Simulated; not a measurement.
# Ca15O16, r2SCAN: a self-consistent calculation at fixed positions

Program: an electronic-structure code (development build), plane waves with its own PAW datasets. The cell is a crystal's, with a point defect. It was generated, and needn't be a real material. It carries a charge of -1 e.

## Input

Lengths are in Å, energies in eV and positions fractional. Keys for the starting density, mixing and convergence are left out.

```yaml
crystal:
  lattice:
    - [-4.8571439, 4.8571439, 4.8571439]
    - [4.8571439, -4.8571439, 4.8571439]
    - [4.8571439, 4.8571439, -4.8571439]
  atoms:
    - { symbol: Ca, position: [0.0, 0.25, 0.75] }
    - { symbol: Ca, position: [0.0, 0.5, 0.5] }
    - { symbol: Ca, position: [0.0, 0.75, 0.25] }
    - { symbol: Ca, position: [0.25, 0.0, 0.75] }
    - { symbol: Ca, position: [0.25, 0.25, 0.5] }
    - { symbol: Ca, position: [0.25, 0.5, 0.25] }
    - { symbol: Ca, position: [0.25, 0.75, 0.0] }
    - { symbol: Ca, position: [0.5, 0.0, 0.5] }
    - { symbol: Ca, position: [0.5, 0.25, 0.25] }
    - { symbol: Ca, position: [0.5, 0.5, 0.0] }
    - { symbol: Ca, position: [0.5, 0.75, 0.75] }
    - { symbol: Ca, position: [0.75, 0.0, 0.25] }
    - { symbol: Ca, position: [0.75, 0.25, 0.0] }
    - { symbol: Ca, position: [0.75, 0.5, 0.75] }
    - { symbol: Ca, position: [0.75, 0.75, 0.5] }
    - { symbol: O, position: [0.5, 0.5, 0.5] }
    - { symbol: O, position: [0.5, 0.75, 0.25] }
    - { symbol: O, position: [0.5, 0.0, 0.0] }
    - { symbol: O, position: [0.5, 0.25, 0.75] }
    - { symbol: O, position: [0.75, 0.5, 0.25] }
    - { symbol: O, position: [0.75, 0.75, 0.0], spin: 0.1667 }
    - { symbol: O, position: [0.75, 0.0, 0.75], spin: 0.1667 }
    - { symbol: O, position: [0.75, 0.25, 0.5] }
    - { symbol: O, position: [0.0, 0.5, 0.0] }
    - { symbol: O, position: [0.0, 0.75, 0.75], spin: 0.1667 }
    - { symbol: O, position: [0.0, 0.0, 0.5] }
    - { symbol: O, position: [0.0, 0.25, 0.25], spin: 0.1667 }
    - { symbol: O, position: [0.25, 0.5, 0.75] }
    - { symbol: O, position: [0.25, 0.75, 0.5] }
    - { symbol: O, position: [0.25, 0.0, 0.25], spin: 0.1667 }
    - { symbol: O, position: [0.25, 0.25, 0.0], spin: 0.1667 }
kpoints:
  mp_grid: { grid: [3, 3, 3], shift: [0.0, 0.0, 0.0] }
magnetization:
  spin_polarized: true
scf:
  occupations: { method: fermi_dirac }
hamiltonian:
  pseudopotentials: { kind: paw }
  xc: r2scan
basis:
  ecutwfc: 500
total_charge: -1
```

## Result

- Free energy: -36467.0792 eV per cell, -1176.3574 eV per atom (its zero depends on the PAW datasets)
- Energy extrapolated to zero smearing: -36466.9947 eV per cell
- Valence electrons: 247
- k-points at the start of the run: 4
- Spin: collinear

Electrons near each atom are the smooth valence density's integral over a sphere (radii in Å: Ca 1.40, O 0.95). The spheres may overlap, only waves up to 11 Å⁻¹ are summed, and the values aren't ionic charges. The spin moments are the program's own, from other spheres that don't overlap.

| Atom | Electrons | Spin moment, μB |
|---|---|---|
| Ca 1 | 8.59 | 0.00 |
| Ca 2 | 8.61 | 0.00 |
| Ca 3 | 8.59 | 0.00 |
| Ca 4 | 8.59 | 0.00 |
| Ca 5 | 8.59 | 0.00 |
| Ca 6 | 8.59 | 0.00 |
| Ca 7 | 8.59 | 0.00 |
| Ca 8 | 8.61 | 0.00 |
| Ca 9 | 8.59 | 0.00 |
| Ca 10 | 8.61 | 0.00 |
| Ca 11 | 8.59 | 0.00 |
| Ca 12 | 8.59 | 0.00 |
| Ca 13 | 8.59 | 0.00 |
| Ca 14 | 8.59 | 0.00 |
| Ca 15 | 8.59 | 0.00 |
| O 16 | 5.69 | 0.00 |
| O 17 | 5.69 | 0.01 |
| O 18 | 5.69 | 0.00 |
| O 19 | 5.69 | 0.01 |
| O 20 | 5.69 | 0.01 |
| O 21 | 5.62 | 0.16 |
| O 22 | 5.62 | 0.16 |
| O 23 | 5.69 | 0.01 |
| O 24 | 5.69 | 0.00 |
| O 25 | 5.62 | 0.16 |
| O 26 | 5.69 | 0.00 |
| O 27 | 5.62 | 0.16 |
| O 28 | 5.69 | 0.01 |
| O 29 | 5.69 | 0.01 |
| O 30 | 5.62 | 0.16 |
| O 31 | 5.62 | 0.16 |

Long-wave Fourier components of the smooth valence density, as the integral over the cell of the density times exp(-iG·r), in electrons:

| h k l | d, Å | Re | Im |
|---|---|---|---|
| 0 0 1 | 6.869 | -8.47 | 0.00 |
| 0 1 0 | 6.869 | -8.47 | 0.00 |
| 0 1 -1 | 6.869 | -8.47 | 0.00 |
| 1 0 0 | 6.869 | -8.47 | 0.00 |
| 1 0 -1 | 6.869 | -8.47 | 0.00 |
| 1 -1 0 | 6.869 | -8.47 | 0.00 |
| 1 1 -1 | 4.857 | -7.50 | 0.00 |
| 1 -1 1 | 4.857 | -7.50 | 0.00 |
| 1 -1 -1 | 4.857 | -7.50 | 0.00 |
| 0 1 1 | 3.966 | -6.79 | 0.00 |
| 0 1 -2 | 3.966 | -6.79 | 0.00 |
| 0 2 -1 | 3.966 | -6.79 | 0.00 |
| 1 0 1 | 3.966 | -6.79 | 0.00 |
| 1 0 -2 | 3.966 | -6.79 | 0.00 |

This state isn't known to be the ground state.
